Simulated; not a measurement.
# Cu2Tb2, r2SCAN: a self-consistent calculation at fixed positions

Program: an electronic-structure code (development build), plane waves with its own PAW datasets. The cell is a slab in vacuum. It was generated, and needn't be a real material.

## Input

Lengths are in Å, energies in eV and positions fractional. Keys for the starting density, mixing and convergence are left out.

```yaml
crystal:
  lattice:
    - [3.560027, 0.0, 0.0]
    - [0.125028, -4.788828, 0.0]
    - [0.0, 0.0, 12.211841]
  atoms:
    - { symbol: Cu, position: [0.992989, 0.754995, 0.10202], spin: 1.0 }
    - { symbol: Cu, position: [0.022076, 0.255347, 0.295036], spin: 1.0 }
    - { symbol: Tb, position: [0.503541, 0.27558, 0.098168], spin: 6.0 }
    - { symbol: Tb, position: [0.496882, 0.746917, 0.296926], spin: 6.0 }
kpoints:
  mp_grid: { grid: [5, 4, 1], shift: [0.0, 0.0, 0.0] }
magnetization:
  spin_polarized: true
scf:
  occupations: { method: methfessel_paxton, width: 0.0343 }
hamiltonian:
  pseudopotentials: { kind: paw }
  xc: r2scan
basis:
  ecutwfc: 500
```

## Result

- Free energy: -33174.5995 eV per cell, -8293.6499 eV per atom (its zero depends on the PAW datasets)
- Energy extrapolated to zero smearing: -33174.5995 eV per cell
- Valence electrons: 76
- k-points at the start of the run: 11
- Spin: collinear
- Total spin moment of the cell: about 12.9 μB

Electrons near each atom are the smooth valence density's integral over a sphere (radii in Å: Cu 1.40, Tb 1.40). The spheres may overlap, only waves up to 11 Å⁻¹ are summed, and the values aren't ionic charges. The spin moments are the program's own, from other spheres that don't overlap.

| Atom | Electrons | Spin moment, μB |
|---|---|---|
| Cu 1 | 18.42 | 0.02 |
| Cu 2 | 18.41 | 0.04 |
| Tb 3 | 16.67 | 6.00 |
| Tb 4 | 16.66 | 6.07 |

Long-wave Fourier components of the smooth valence density, as its integral over the cell times exp(-iG·r), in electrons:

| h k l | d, Å | Re | Im |
|---|---|---|---|
| 0 0 1 | 12.212 | 19.3 | -57.1 |
| 0 0 2 | 6.106 | -18.2 | -13.9 |
| 0 1 0 | 4.789 | -2.75 | 0.21 |
| 0 1 1 | 4.458 | -1.77 | 4.25 |
| 0 1 -1 | 4.458 | -0.70 | 0.51 |
| 0 0 3 | 4.071 | 13.4 | -8.99 |
| 0 1 2 | 3.768 | 4.10 | 3.71 |
| 0 1 -2 | 3.768 | -3.86 | 1.46 |
| 1 0 0 | 3.559 | 5.45 | -1.45 |
| 1 0 1 | 3.417 | -0.27 | -3.11 |
| 1 0 -1 | 3.417 | 3.17 | 6.00 |
| 0 1 3 | 3.102 | 4.74 | -2.88 |
| 0 1 -3 | 3.102 | -5.09 | -4.72 |
| 1 0 2 | 3.075 | -0.14 | 0.48 |

This state isn't known to be the ground state. An open f shell has many self-consistent states, and a run often ends in a higher one.
